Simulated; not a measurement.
# Nb2Ge2Nd2, r2SCAN: a self-consistent calculation at fixed positions

Program: an electronic-structure code (development build), plane waves with its own PAW datasets. The cell is a known structure type with other elements put in, then strained and with its atoms displaced. It was generated, and needn't be a real material.

## Input

Lengths are in Å, energies in eV and positions fractional. Keys for the starting density, mixing and convergence are left out.

```yaml
crystal:
  lattice:
    - [4.075595, 0.059728, -0.053215]
    - [0.059728, 4.069257, 0.03725]
    - [-0.101459, 0.07102, 7.848195]
  atoms:
    - { symbol: Nb, position: [0.741247, 0.275314, 0.985551] }
    - { symbol: Nb, position: [0.246864, 0.777967, 0.994335] }
    - { symbol: Ge, position: [0.276274, 0.216801, 0.215045] }
    - { symbol: Ge, position: [0.751013, 0.757458, 0.778039] }
    - { symbol: Nd, position: [0.241557, 0.231672, 0.6501] }
    - { symbol: Nd, position: [0.751481, 0.747181, 0.365144] }
kpoints:
  mp_grid: { grid: [5, 5, 3], shift: [0.5, 0.0, 0.0] }
magnetization:
  spin_polarized: false
scf:
  occupations: { method: fermi_dirac }
  lower_state_search: standard
hamiltonian:
  pseudopotentials: { kind: paw }
  xc: r2scan
basis:
  ecutwfc: 500
```

## Result

- Free energy: -32421.0641 eV per cell, -5403.5107 eV per atom (its zero depends on the PAW datasets)
- Energy extrapolated to zero smearing: -32420.6985 eV per cell
- Valence electrons: 82
- k-points at the start of the run: 38
- Spin: not polarised

Electrons near each atom are the smooth valence density's integral over a sphere (radii in Å: Nb 1.40, Ge 1.40, Nd 1.40). The spheres may overlap, only waves up to 11 Å⁻¹ are summed, and the values aren't ionic charges.

| Atom | Electrons |
|---|---|
| Nb 1 | 11.49 |
| Nb 2 | 11.52 |
| Ge 3 | 13.30 |
| Ge 4 | 13.43 |
| Nd 5 | 11.60 |
| Nd 6 | 11.54 |

Long-wave Fourier components of the smooth valence density, as its integral over the cell times exp(-iG·r), in electrons:

| h k l | d, Å | Re | Im |
|---|---|---|---|
| 0 0 1 | 7.845 | 13.2 | 2.34 |
| 1 0 0 | 4.073 | -1.58 | 0.14 |
| 0 1 0 | 4.067 | 3.94 | 0.26 |
| 0 0 2 | 3.923 | -7.16 | 1.67 |
| 1 0 -1 | 3.655 | 7.88 | -3.16 |
| 0 1 1 | 3.639 | -7.61 | -1.93 |
| 0 1 -1 | 3.584 | 8.15 | -0.15 |
| 1 0 1 | 3.577 | -9.81 | 0.98 |
| 1 1 0 | 2.922 | -18.7 | -2.73 |
| 1 0 -2 | 2.863 | 20.7 | 0.23 |
| 0 1 2 | 2.850 | -20.4 | -0.88 |
| 1 -1 0 | 2.836 | 17.9 | -6.21 |
| 0 1 -2 | 2.797 | 15.6 | 2.26 |
| 1 0 2 | 2.789 | -18.1 | 0.96 |

This state isn't known to be the ground state.
